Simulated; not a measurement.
# Al2N2O8, revPBE: a self-consistent calculation at fixed positions

Program: an electronic-structure code (development build), plane waves with its own PAW datasets. The cell is a known structure type with other elements put in, at an estimated volume. It was generated, and needn't be a real material.

## Input

Lengths are in Å, energies in eV and positions fractional. Keys for the starting density, mixing and convergence are left out.

```yaml
crystal:
  lattice:
    - [4.340358, 2.730372, 0.0]
    - [4.340358, -2.730372, 0.0]
    - [0.173681, 0.0, -4.343105]
  atoms:
    - { symbol: Al, position: [0.259, 0.259, 0.5142] }
    - { symbol: Al, position: [0.741, 0.741, 0.4858] }
    - { symbol: "N", position: [0.7716, 0.2284, 0.0] }
    - { symbol: "N", position: [0.2284, 0.7716, 0.0] }
    - { symbol: O, position: [0.3953, 0.9055, 0.6988] }
    - { symbol: O, position: [0.0945, 0.6047, 0.3012] }
    - { symbol: O, position: [0.6047, 0.0945, 0.3012] }
    - { symbol: O, position: [0.9055, 0.3953, 0.6988] }
    - { symbol: O, position: [0.1141, 0.1141, 0.2209] }
    - { symbol: O, position: [0.8859, 0.8859, 0.7791] }
    - { symbol: O, position: [0.4023, 0.4023, 0.8025] }
    - { symbol: O, position: [0.5977, 0.5977, 0.1975] }
kpoints:
  mp_grid: { grid: [4, 4, 4], shift: [0.0, 0.0, 0.5] }
magnetization:
  spin_polarized: false
scf:
  occupations: { method: fermi_dirac }
  lower_state_search: "off"
hamiltonian:
  pseudopotentials: { kind: paw }
  xc: revpbe
basis:
  ecutwfc: 420
```

## Result

- Free energy: -6376.6713 eV per cell, -531.3893 eV per atom (its zero depends on the PAW datasets)
- Energy extrapolated to zero smearing: -6376.5063 eV per cell
- Valence electrons: 64
- k-points at the start of the run: 20
- Spin: not polarised

Electrons near each atom are the smooth valence density's integral over a sphere (radii in Å: Al 1.40, N 1.02, O 0.95). The spheres may overlap, only waves up to 11 Å⁻¹ are summed, and the values aren't ionic charges.

| Atom | Electrons |
|---|---|
| Al 1 | 4.91 |
| Al 2 | 4.91 |
| N 3 | 4.22 |
| N 4 | 4.22 |
| O 5 | 5.66 |
| O 6 | 5.66 |
| O 7 | 5.66 |
| O 8 | 5.66 |
| O 9 | 5.46 |
| O 10 | 5.46 |
| O 11 | 5.48 |
| O 12 | 5.48 |

Long-wave Fourier components of the smooth valence density, as its integral over the cell times exp(-iG·r), in electrons:

| h k l | d, Å | Re | Im |
|---|---|---|---|
| 0 1 0 | 4.621 | 0.60 | 0.00 |
| 1 0 0 | 4.621 | 0.60 | 0.00 |
| 0 0 1 | 4.343 | 3.70 | 0.00 |
| 1 1 0 | 4.337 | 3.41 | 0.00 |
| 0 1 1 | 3.199 | -0.69 | 0.00 |
| 1 0 1 | 3.199 | -0.69 | 0.00 |
| 1 1 1 | 3.132 | 9.82 | 0.00 |
| 0 1 -1 | 3.132 | -0.05 | 0.00 |
| 1 0 -1 | 3.132 | -0.05 | 0.00 |
| 1 1 -1 | 3.009 | 10.0 | 0.00 |
| 1 -1 0 | 2.730 | -4.66 | 0.00 |
| 1 2 0 | 2.555 | -1.87 | 0.00 |
| 2 1 0 | 2.555 | -1.87 | 0.00 |
| 1 -1 1 | 2.312 | 3.57 | 0.00 |

This state isn't known to be the ground state.
